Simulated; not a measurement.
# Ho4Ge4In2, r2SCAN: a self-consistent calculation at fixed positions

Program: an electronic-structure code (development build), plane waves with its own PAW datasets. The cell is a crystal's, with a point defect. It was generated, and needn't be a real material.

## Input

Lengths are in Å, energies in eV and positions fractional. Keys for the starting density, mixing and convergence are left out.

```yaml
crystal:
  lattice:
    - [7.363324, -0.015764, 0.016867]
    - [-0.015764, 7.372664, 0.015428]
    - [0.00967, 0.008845, 4.201847]
  atoms:
    - { symbol: Ho, position: [0.170917, 0.662807, 0.482205] }
    - { symbol: Ho, position: [0.325572, 0.174103, 0.494132] }
    - { symbol: Ho, position: [0.809454, 0.322202, 0.504866] }
    - { symbol: Ho, position: [0.691453, 0.809677, 0.485329] }
    - { symbol: Ge, position: [0.005879, 0.004433, 0.024022] }
    - { symbol: In, position: [0.501806, 0.491004, 0.026952] }
    - { symbol: Ge, position: [0.382509, 0.876143, 0.996672] }
    - { symbol: Ge, position: [0.11936, 0.38118, 0.00224] }
    - { symbol: Ge, position: [0.620254, 0.117, 0.009026] }
    - { symbol: In, position: [0.886456, 0.609798, 0.021913] }
kpoints:
  mp_grid: { grid: [3, 3, 4], shift: [0.0, 0.5, 0.5] }
magnetization:
  spin_polarized: false
scf:
  occupations: { method: fermi_dirac }
  lower_state_search: standard
hamiltonian:
  pseudopotentials: { kind: paw }
  xc: r2scan
basis:
  ecutwfc: 500
```

## Result

- Free energy: -73752.9176 eV per cell, -7375.2918 eV per atom (its zero depends on the PAW datasets)
- Energy extrapolated to zero smearing: -73752.1536 eV per cell
- Valence electrons: 166
- k-points at the start of the run: 18
- Spin: not polarised

Electrons near each atom are the smooth valence density's integral over a sphere (radii in Å: Ho 1.40, Ge 1.40, In 1.40). The spheres may overlap, only waves up to 11 Å⁻¹ are summed, and the values aren't ionic charges.

| Atom | Electrons |
|---|---|
| Ho 1 | 18.94 |
| Ho 2 | 18.89 |
| Ho 3 | 18.93 |
| Ho 4 | 18.93 |
| Ge 5 | 12.68 |
| In 6 | 11.46 |
| Ge 7 | 13.06 |
| Ge 8 | 13.22 |
| Ge 9 | 13.12 |
| In 10 | 11.94 |

Long-wave Fourier components of the smooth valence density, as its integral over the cell times exp(-iG·r), in electrons:

| h k l | d, Å | Re | Im |
|---|---|---|---|
| 0 1 0 | 7.373 | -0.93 | -2.05 |
| 1 0 0 | 7.363 | 1.06 | 0.45 |
| 1 -1 0 | 5.221 | -16.3 | -1.41 |
| 1 1 0 | 5.199 | -16.3 | 1.83 |
| 0 0 1 | 4.202 | -0.80 | -8.67 |
| 0 2 0 | 3.686 | -13.1 | -1.17 |
| 2 0 0 | 3.682 | -16.5 | -3.25 |
| 0 1 1 | 3.657 | 7.61 | -1.44 |
| 1 0 1 | 3.657 | 0.37 | -4.03 |
| 0 1 -1 | 3.644 | 2.26 | -2.57 |
| 1 0 -1 | 3.642 | 0.16 | -2.53 |
| 1 -2 0 | 3.302 | 19.3 | -3.66 |
| 2 -1 0 | 3.299 | -9.41 | 4.09 |
| 1 2 0 | 3.291 | -10.9 | -4.48 |

This state isn't known to be the ground state.
